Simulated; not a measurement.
# Sn3Rh3Tm3, revPBE: a self-consistent calculation at fixed positions

Program: an electronic-structure code (development build), plane waves with its own PAW datasets. The cell is strained, with displaced atoms. It was generated, and needn't be a real material.

## Input

Lengths are in Å, energies in eV and positions fractional. Keys for the starting density, mixing and convergence are left out.

```yaml
crystal:
  lattice:
    - [3.900844, 6.625429, -0.103311]
    - [-3.67957, 6.497677, 0.042563]
    - [-0.071417, -0.017171, 3.710868]
  atoms:
    - { symbol: Sn, position: [0.736277, 0.269975, 0.531878] }
    - { symbol: Sn, position: [0.257468, 0.015153, 0.474744] }
    - { symbol: Sn, position: [0.974327, 0.755033, 0.483287] }
    - { symbol: Rh, position: [0.329217, 0.333744, 0.501615] }
    - { symbol: Rh, position: [0.674671, 0.673101, 0.51098] }
    - { symbol: Tm, position: [0.401471, 0.586187, 0.001944] }
    - { symbol: Tm, position: [0.609866, 0.989443, 0.951802] }
    - { symbol: Tm, position: [0.969429, 0.407993, 0.967389] }
    - { symbol: Rh, position: [0.989006, 0.027821, 0.981713] }
kpoints:
  mp_grid: { grid: [3, 3, 5], shift: [0.0, 0.0, 0.0] }
magnetization:
  spin_polarized: false
scf:
  occupations: { method: cold, width: 0.2617 }
  lower_state_search: "off"
hamiltonian:
  pseudopotentials: { kind: paw }
  xc: revpbe
basis:
  ecutwfc: 420
```

## Result

- Free energy: -76079.4905 eV per cell, -8453.2767 eV per atom (its zero depends on the PAW datasets)
- Energy extrapolated to zero smearing: -76079.6174 eV per cell
- Valence electrons: 162
- k-points at the start of the run: 23
- Spin: not polarised

Electrons near each atom are the smooth valence density's integral over a sphere (radii in Å: Sn 1.40, Rh 1.40, Tm 1.40). The spheres may overlap, only waves up to 11 Å⁻¹ are summed, and the values aren't ionic charges.

| Atom | Electrons |
|---|---|
| Sn 1 | 12.52 |
| Sn 2 | 12.39 |
| Sn 3 | 12.39 |
| Rh 4 | 16.24 |
| Rh 5 | 16.38 |
| Tm 6 | 20.92 |
| Tm 7 | 21.02 |
| Tm 8 | 21.06 |
| Rh 9 | 16.49 |

Long-wave Fourier components of the smooth valence density, as its integral over the cell times exp(-iG·r), in electrons:

| h k l | d, Å | Re | Im |
|---|---|---|---|
| 1 0 0 | 6.656 | -1.15 | 8.37 |
| 1 1 0 | 6.559 | -3.79 | -2.22 |
| 0 1 0 | 6.465 | -3.23 | -2.71 |
| 2 1 0 | 3.843 | 5.91 | -24.0 |
| 1 -1 0 | 3.787 | 8.22 | 17.1 |
| 1 2 0 | 3.733 | -3.16 | 9.75 |
| 0 0 1 | 3.709 | 10.6 | 10.5 |
| 2 0 0 | 3.328 | 13.2 | 9.72 |
| 1 0 -1 | 3.293 | 12.7 | 3.35 |
| 2 2 0 | 3.279 | 16.0 | 1.10 |
| 0 1 1 | 3.257 | 6.39 | 0.65 |
| 1 1 -1 | 3.240 | 10.0 | 1.61 |
| 0 2 0 | 3.233 | 20.6 | 0.38 |
| 1 1 1 | 3.217 | 9.51 | -5.92 |

This state isn't known to be the ground state.
